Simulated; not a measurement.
# Au2I6Cs2, a composed functional: a self-consistent calculation at fixed positions

Program: an electronic-structure code (development build), plane waves with its own PAW datasets. The cell is a known structure type with other elements put in, at an estimated volume, with no exact symmetry. It was generated, and needn't be a real material.

## Input

Lengths are in Å, energies in eV and positions fractional. Keys for the starting density, mixing and convergence are left out.

```yaml
crystal:
  lattice:
    - [-0.01405888, 8.10733153, -0.01017034]
    - [8.0726242, -0.01405888, 0.0548587]
    - [3.98924465, 4.05405806, -5.88516525]
  atoms:
    - { symbol: Au, position: [0.96865, 0.028484, 0.026096] }
    - { symbol: Au, position: [0.558588, 0.544078, 0.928236] }
    - { symbol: I, position: [0.223027, 0.220842, 0.011579] }
    - { symbol: I, position: [0.237637, 0.757986, 0.000663] }
    - { symbol: I, position: [0.738809, 0.754829, 0.081794] }
    - { symbol: I, position: [0.746697, 0.203175, 0.037681] }
    - { symbol: I, position: [0.715507, 0.703002, 0.574747] }
    - { symbol: I, position: [0.247498, 0.253852, 0.468666] }
    - { symbol: Cs, position: [0.755921, 0.204077, 0.531092] }
    - { symbol: Cs, position: [0.222214, 0.791433, 0.490323] }
kpoints:
  mp_grid: { grid: [3, 3, 3], shift: [0.0, 0.5, 0.0] }
magnetization:
  spin_polarized: false
scf:
  occupations: { method: fermi_dirac }
  lower_state_search: "off"
hamiltonian:
  pseudopotentials: { kind: paw }
  xc:
    exchange: { pbe: { weight: 1.0, kappa: 1.167, mu: 0.2525 } }
    correlation: lda
basis:
  ecutwfc: 420
```

## Result

- Free energy: -83823.9098 eV per cell, -8382.3910 eV per atom (its zero depends on the PAW datasets)
- Energy extrapolated to zero smearing: -83823.9014 eV per cell
- Valence electrons: 158
- k-points at the start of the run: 14
- Spin: not polarised

Electrons near each atom are the smooth valence density's integral over a sphere (radii in Å: Au 1.40, I 1.40, Cs 1.40). The spheres may overlap, only waves up to 11 Å⁻¹ are summed, and the values aren't ionic charges.

| Atom | Electrons |
|---|---|
| Au 1 | 18.21 |
| Au 2 | 18.25 |
| I 3 | 15.24 |
| I 4 | 15.12 |
| I 5 | 15.19 |
| I 6 | 15.40 |
| I 7 | 15.74 |
| I 8 | 15.15 |
| Cs 9 | 6.71 |
| Cs 10 | 6.71 |

Long-wave Fourier components of the smooth valence density, as the integral over the cell of the density times exp(-iG·r), in electrons:

| h k l | d, Å | Re | Im |
|---|---|---|---|
| 0 1 0 | 6.707 | 7.67 | 1.90 |
| 1 0 1 | 6.692 | 2.11 | -2.41 |
| 1 0 0 | 6.677 | 1.58 | 9.23 |
| 0 1 1 | 6.623 | 3.16 | -10.5 |
| 0 0 1 | 5.907 | 47.1 | -2.60 |
| 1 -1 0 | 5.730 | 49.3 | 6.63 |
| 1 1 1 | 5.710 | 50.4 | 1.66 |
| 1 -1 1 | 4.136 | 13.4 | 10.2 |
| 1 1 0 | 4.122 | 11.7 | -14.5 |
| 1 -1 -1 | 4.090 | 7.31 | 5.01 |
| 1 1 2 | 4.090 | 19.6 | 5.50 |
| 2 0 1 | 4.054 | 12.8 | 4.03 |
| 0 2 1 | 4.036 | 13.3 | -5.37 |
| 0 1 -1 | 3.558 | 14.7 | 12.2 |

This state isn't known to be the ground state.
